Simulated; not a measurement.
# P2K4Be, PBE: a self-consistent calculation at fixed positions

Program: an electronic-structure code (development build), plane waves with its own PAW datasets. The cell is strained, with displaced atoms. It was generated, and needn't be a real material.

## Input

Lengths are in Å, energies in eV and positions fractional. Keys for the starting density, mixing and convergence are left out.

```yaml
crystal:
  lattice:
    - [5.628218, -0.026684, 0.034044]
    - [-2.837218, 4.768169, 0.046661]
    - [0.066443, -3.059641, 8.376569]
  atoms:
    - { symbol: P, position: [0.111808, 0.190671, 0.251711] }
    - { symbol: P, position: [0.911391, 0.83668, 0.749243] }
    - { symbol: K, position: [0.358512, 0.718261, 0.118818] }
    - { symbol: K, position: [0.620314, 0.27269, 0.88048] }
    - { symbol: K, position: [0.213162, 0.401802, 0.604492] }
    - { symbol: K, position: [0.760116, 0.581195, 0.362583] }
    - { symbol: Be, position: [0.036295, 0.043937, 0.006497] }
kpoints:
  mp_grid: { grid: [4, 4, 2], shift: [0.5, 0.5, 0.0] }
magnetization:
  spin_polarized: false
scf:
  occupations: { method: fermi_dirac }
  lower_state_search: "off"
hamiltonian:
  pseudopotentials: { kind: paw }
  xc: pbe
basis:
  ecutwfc: 420
```

## Result

- Free energy: -7757.5169 eV per cell, -1108.2167 eV per atom (its zero depends on the PAW datasets)
- Energy extrapolated to zero smearing: -7757.5167 eV per cell
- Valence electrons: 48
- k-points at the start of the run: 16
- Spin: not polarised

Electrons near each atom are the smooth valence density's integral over a sphere (radii in Å: P 1.39, K 1.40, Be 1.31). The spheres may overlap, only waves up to 11 Å⁻¹ are summed, and the values aren't ionic charges.

| Atom | Electrons |
|---|---|
| P 1 | 4.45 |
| P 2 | 4.33 |
| K 3 | 7.86 |
| K 4 | 7.85 |
| K 5 | 7.86 |
| K 6 | 7.85 |
| Be 7 | 1.88 |

Long-wave Fourier components of the smooth valence density, as its integral over the cell times exp(-iG·r), in electrons:

| h k l | d, Å | Re | Im |
|---|---|---|---|
| 0 0 1 | 8.416 | 1.83 | -1.22 |
| 1 -1 0 | 4.779 | 4.96 | 0.02 |
| 1 0 0 | 4.758 | -0.16 | -1.19 |
| 0 1 -1 | 4.649 | 0.13 | -1.24 |
| 1 -1 1 | 4.534 | -6.58 | -1.57 |
| 0 1 0 | 4.488 | -9.29 | -1.23 |
| 1 0 -1 | 4.469 | -5.34 | -0.25 |
| 0 0 2 | 4.208 | -4.06 | 0.10 |
| 1 0 1 | 3.877 | -7.87 | 0.51 |
| 1 -1 -1 | 3.858 | -9.71 | -0.67 |
| 0 1 -2 | 3.750 | -7.76 | -1.07 |
| 0 1 1 | 3.508 | 13.6 | 2.09 |
| 1 -1 2 | 3.498 | 15.3 | 2.79 |
| 1 0 -2 | 3.446 | 15.7 | -0.72 |

This state isn't known to be the ground state.
